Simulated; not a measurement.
# Ge3Zn3Li3, r2SCAN: a self-consistent calculation at fixed positions

Program: an electronic-structure code (development build), plane waves with its own PAW datasets. The cell is strained, with displaced atoms. It was generated, and needn't be a real material.

## Input

Lengths are in Å, energies in eV and positions fractional. Keys for the starting density, mixing and convergence are left out.

```yaml
crystal:
  lattice:
    - [2.184168, 3.73681, -0.025144]
    - [-2.172844, 3.730272, -0.036187]
    - [0.024178, -0.077527, 9.581169]
  atoms:
    - { symbol: Ge, position: [0.008283, 0.001286, 0.003774] }
    - { symbol: Zn, position: [0.995853, 0.007463, 0.293132] }
    - { symbol: Zn, position: [0.00034, 0.026037, 0.696659] }
    - { symbol: Li, position: [0.362495, 0.348615, 0.490208] }
    - { symbol: Zn, position: [0.672218, 0.668909, 0.998672] }
    - { symbol: Li, position: [0.346403, 0.323557, 0.167924] }
    - { symbol: Li, position: [0.370399, 0.269549, 0.822288] }
    - { symbol: Ge, position: [0.710134, 0.629851, 0.381757] }
    - { symbol: Ge, position: [0.651953, 0.671569, 0.625661] }
kpoints:
  mp_grid: { grid: [5, 5, 2], shift: [0.5, 0.5, 0.5] }
magnetization:
  spin_polarized: false
scf:
  occupations: { method: methfessel_paxton, width: 0.0458 }
  lower_state_search: "off"
hamiltonian:
  pseudopotentials: { kind: paw }
  xc: r2scan
basis:
  ecutwfc: 500
```

## Result

- Free energy: -23503.0297 eV per cell, -2611.4477 eV per atom (its zero depends on the PAW datasets)
- Energy extrapolated to zero smearing: -23503.0295 eV per cell
- Valence electrons: 87
- k-points at the start of the run: 25
- Spin: not polarised

Electrons near each atom are the smooth valence density's integral over a sphere (radii in Å: Ge 1.40, Zn 1.40, Li 1.40). The spheres may overlap, only waves up to 11 Å⁻¹ are summed, and the values aren't ionic charges.

| Atom | Electrons |
|---|---|
| Ge 1 | 13.04 |
| Zn 2 | 11.21 |
| Zn 3 | 11.26 |
| Li 4 | 2.75 |
| Zn 5 | 11.31 |
| Li 6 | 2.54 |
| Li 7 | 2.61 |
| Ge 8 | 13.10 |
| Ge 9 | 13.10 |

Long-wave Fourier components of the smooth valence density, as the integral over the cell of the density times exp(-iG·r), in electrons:

| h k l | d, Å | Re | Im |
|---|---|---|---|
| 0 0 1 | 9.580 | -1.45 | -0.09 |
| 0 0 2 | 4.790 | 5.92 | -1.38 |
| 1 0 0 | 3.768 | 12.4 | 22.7 |
| 0 1 0 | 3.758 | 10.1 | 18.1 |
| 1 1 0 | 3.733 | 11.0 | -23.8 |
| 0 1 -1 | 3.514 | 10.6 | -5.26 |
| 1 0 -1 | 3.511 | 6.45 | -2.87 |
| 1 0 1 | 3.502 | 7.92 | -9.23 |
| 1 1 -1 | 3.498 | 4.86 | 5.42 |
| 0 1 1 | 3.484 | 9.81 | -2.41 |
| 1 1 1 | 3.459 | 9.25 | 4.61 |
| 0 0 3 | 3.193 | 40.4 | -0.83 |
| 0 1 -2 | 2.975 | -10.1 | 12.7 |
| 1 1 -2 | 2.968 | -7.09 | -4.50 |

This state isn't known to be the ground state.
